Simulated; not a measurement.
# AuSb2, a composed functional: a self-consistent calculation at fixed positions

Program: an electronic-structure code (development build), plane waves with its own PAW datasets. The cell matches entry 9009002 of the Crystallography Open Database, at 1.016 times its volume per atom.

## Input

Lengths are in Å, energies in eV and positions fractional. Keys for the starting density, mixing and convergence are left out.

```yaml
crystal:
  lattice:
    - [0.0, 3.34555126, 3.34555126]
    - [3.34555126, 0.0, 3.34555126]
    - [3.34555126, 3.34555126, 0.0]
  atoms:
    - { symbol: Au, position: [0.0, 0.0, 0.0] }
    - { symbol: Sb, position: [0.25, 0.25, 0.25] }
    - { symbol: Sb, position: [0.75, 0.75, 0.75] }
kpoints:
  mp_grid: { grid: [5, 5, 5], shift: [0.0, 0.0, 0.0] }
magnetization:
  spin_polarized: false
scf:
  occupations: { method: fermi_dirac }
  lower_state_search: "off"
hamiltonian:
  pseudopotentials: { kind: paw }
  xc: { exchange: r2scan, correlation: pbesol }
basis:
  ecutwfc: 500
```

## Result

- Free energy: -26193.4248 eV per cell, -8731.1416 eV per atom (its zero depends on the PAW datasets)
- Energy extrapolated to zero smearing: -26193.3911 eV per cell
- Valence electrons: 49
- k-points at the start of the run: 10
- Spin: not polarised

Electrons near each atom are the smooth valence density's integral over a sphere (radii in Å: Au 1.40, Sb 1.40). The spheres may overlap, only waves up to 11 Å⁻¹ are summed, and the values aren't ionic charges.

| Atom | Electrons |
|---|---|
| Au 1 | 17.94 |
| Sb 2 | 13.05 |
| Sb 3 | 13.05 |

Long-wave Fourier components of the smooth valence density, as its integral over the cell times exp(-iG·r), in electrons:

| h k l | d, Å | Re | Im |
|---|---|---|---|
| 0 0 1 | 3.863 | 14.1 | 0.00 |
| 0 1 0 | 3.863 | 14.1 | 0.00 |
| 1 0 0 | 3.863 | 14.1 | 0.00 |
| 1 1 1 | 3.863 | 14.1 | 0.00 |
| 0 1 1 | 3.346 | -6.45 | 0.00 |
| 1 0 1 | 3.346 | -6.45 | 0.00 |
| 1 1 0 | 3.346 | -6.45 | 0.00 |
| 0 1 -1 | 2.366 | 23.2 | 0.00 |
| 1 0 -1 | 2.366 | 23.2 | 0.00 |
| 1 1 2 | 2.366 | 23.2 | 0.00 |
| 1 2 1 | 2.366 | 23.2 | 0.00 |
| 1 -1 0 | 2.366 | 23.2 | 0.00 |
| 2 1 1 | 2.366 | 23.2 | 0.00 |
| 0 1 2 | 2.017 | 7.09 | 0.00 |

This state isn't known to be the ground state.
